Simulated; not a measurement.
# Sc4Ga4In2, a composed functional: a self-consistent calculation at fixed positions

Program: an electronic-structure code (development build), plane waves with its own PAW datasets. The cell is a known structure type with other elements put in, at an estimated volume. It was generated, and needn't be a real material.

## Input

Lengths are in Å, energies in eV and positions fractional. Keys for the starting density, mixing and convergence are left out.

```yaml
crystal:
  lattice:
    - [7.392848, 0.0, 0.0]
    - [0.0, 7.392848, 0.0]
    - [0.0, 0.0, 4.04527]
  atoms:
    - { symbol: Sc, position: [0.17314, 0.67314, 0.5] }
    - { symbol: Sc, position: [0.32686, 0.17314, 0.5] }
    - { symbol: Sc, position: [0.82686, 0.32686, 0.5] }
    - { symbol: Sc, position: [0.67314, 0.82686, 0.5] }
    - { symbol: Ga, position: [0.37478, 0.87478, 0.0] }
    - { symbol: Ga, position: [0.12522, 0.37478, 0.0] }
    - { symbol: Ga, position: [0.62522, 0.12522, 0.0] }
    - { symbol: Ga, position: [0.87478, 0.62522, 0.0] }
    - { symbol: In, position: [0.0, 0.0, 0.0] }
    - { symbol: In, position: [0.5, 0.5, 0.0] }
kpoints:
  mp_grid: { grid: [3, 3, 5], shift: [0.0, 0.0, 0.0] }
magnetization:
  spin_polarized: false
scf:
  occupations: { method: fermi_dirac, width: 0.028 }
  lower_state_search: "off"
hamiltonian:
  pseudopotentials: { kind: paw }
  xc: { exchange: r2scan, correlation: pbe }
basis:
  ecutwfc: 500
```

## Result

- Free energy: -34949.1160 eV per cell, -3494.9116 eV per atom (its zero depends on the PAW datasets)
- Energy extrapolated to zero smearing: -34949.1091 eV per cell
- Valence electrons: 122
- k-points at the start of the run: 9
- Spin: not polarised

Electrons near each atom are the smooth valence density's integral over a sphere (radii in Å: Sc 1.40, Ga 1.40, In 1.40). The spheres may overlap, only waves up to 11 Å⁻¹ are summed, and the values aren't ionic charges.

| Atom | Electrons |
|---|---|
| Sc 1 | 9.29 |
| Sc 2 | 9.29 |
| Sc 3 | 9.29 |
| Sc 4 | 9.29 |
| Ga 5 | 12.11 |
| Ga 6 | 12.11 |
| Ga 7 | 12.11 |
| Ga 8 | 12.11 |
| In 9 | 11.37 |
| In 10 | 11.37 |

Long-wave Fourier components of the smooth valence density, as its integral over the cell times exp(-iG·r), in electrons:

| h k l | d, Å | Re | Im |
|---|---|---|---|
| 1 1 0 | 5.228 | -9.13 | 0.00 |
| 1 -1 0 | 5.228 | -9.13 | 0.00 |
| 0 0 1 | 4.045 | 29.6 | 0.00 |
| 0 2 0 | 3.696 | 1.05 | 0.00 |
| 2 0 0 | 3.696 | 1.05 | 0.00 |
| 1 2 0 | 3.306 | 7.73 | 0.00 |
| 1 -2 0 | 3.306 | -7.73 | 0.00 |
| 2 1 0 | 3.306 | -7.73 | 0.00 |
| 2 -1 0 | 3.306 | 7.73 | 0.00 |
| 1 1 1 | 3.199 | 2.88 | 0.00 |
| 1 1 -1 | 3.199 | 2.88 | 0.00 |
| 1 -1 1 | 3.199 | 2.88 | 0.00 |
| 1 -1 -1 | 3.199 | 2.88 | 0.00 |
| 0 2 1 | 2.729 | 26.7 | 0.00 |

This state isn't known to be the ground state.
